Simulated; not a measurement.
# C6N2Br2, r2SCAN with spin-orbit coupling: a self-consistent calculation at fixed positions

Program: an electronic-structure code (development build), plane waves with its own PAW datasets. The cell is strained, with displaced atoms. It was generated, and needn't be a real material.

## Input

Lengths are in Å, energies in eV and positions fractional. Keys for the starting density, mixing and convergence are left out.

```yaml
crystal:
  lattice:
    - [5.217693, 0.085806, -0.021996]
    - [0.103967, 6.341122, 0.159476]
    - [-0.661476, 0.149012, 6.279153]
  atoms:
    - { symbol: C, position: [0.040148, 0.258819, 0.742301] }
    - { symbol: C, position: [0.980207, 0.758892, 0.261633] }
    - { symbol: C, position: [0.899847, 0.231082, 0.874918] }
    - { symbol: C, position: [0.135028, 0.758421, 0.109953] }
    - { symbol: C, position: [0.725772, 0.254836, 0.035733] }
    - { symbol: C, position: [0.287453, 0.752754, 0.968611] }
    - { symbol: "N", position: [0.586407, 0.243378, 0.170123] }
    - { symbol: "N", position: [0.41328, 0.752999, 0.821091] }
    - { symbol: Br, position: [0.240217, 0.26464, 0.553992] }
    - { symbol: Br, position: [0.768489, 0.766381, 0.471749] }
kpoints:
  mp_grid: { grid: [4, 3, 3], shift: [0.0, 0.5, 0.0] }
magnetization:
  noncollinear: true
  spin_orbit: true
scf:
  occupations: { method: fermi_dirac, width: 0.0138 }
hamiltonian:
  pseudopotentials: { kind: paw_fr }
  xc: r2scan
basis:
  ecutwfc: 500
```

## Result

- Free energy: -7849.2280 eV per cell, -784.9228 eV per atom (its zero depends on the PAW datasets)
- Energy extrapolated to zero smearing: -7849.2280 eV per cell
- Valence electrons: 48
- k-points at the start of the run: 19
- Spin: spinor wavefunctions, with every site's spin moment under 0.01 μB

Electrons near each atom are the smooth valence density's integral over a sphere (radii in Å: C 1.06, N 1.02, Br 1.40). The spheres may overlap, only waves up to 11 Å⁻¹ are summed, and the values aren't ionic charges.

| Atom | Electrons |
|---|---|
| C 1 | 4.69 |
| C 2 | 4.09 |
| C 3 | 4.68 |
| C 4 | 4.68 |
| C 5 | 4.79 |
| C 6 | 5.10 |
| N 7 | 5.21 |
| N 8 | 5.16 |
| Br 9 | 6.48 |
| Br 10 | 6.18 |

Long-wave Fourier components of the smooth valence density, as the integral over the cell of the density times exp(-iG·r), in electrons:

| h k l | d, Å | Re | Im |
|---|---|---|---|
| 0 1 0 | 6.332 | 0.90 | -0.02 |
| 0 0 1 | 6.270 | 4.87 | 1.17 |
| 1 0 0 | 5.184 | 3.33 | -0.98 |
| 0 1 1 | 4.573 | 4.25 | -0.67 |
| 0 1 -1 | 4.347 | -3.26 | 0.25 |
| 1 0 -1 | 4.231 | -7.71 | -0.86 |
| 1 1 0 | 4.088 | 4.51 | 0.46 |
| 1 -1 0 | 3.938 | -4.14 | 1.23 |
| 1 0 1 | 3.795 | 3.14 | -0.15 |
| 1 -1 -1 | 3.523 | -1.86 | -1.24 |
| 1 1 -1 | 3.513 | 2.45 | 0.02 |
| 1 1 1 | 3.343 | 28.4 | -2.19 |
| 1 -1 1 | 3.174 | -27.0 | 0.65 |
| 0 2 0 | 3.166 | -27.0 | 1.41 |

This state isn't known to be the ground state.
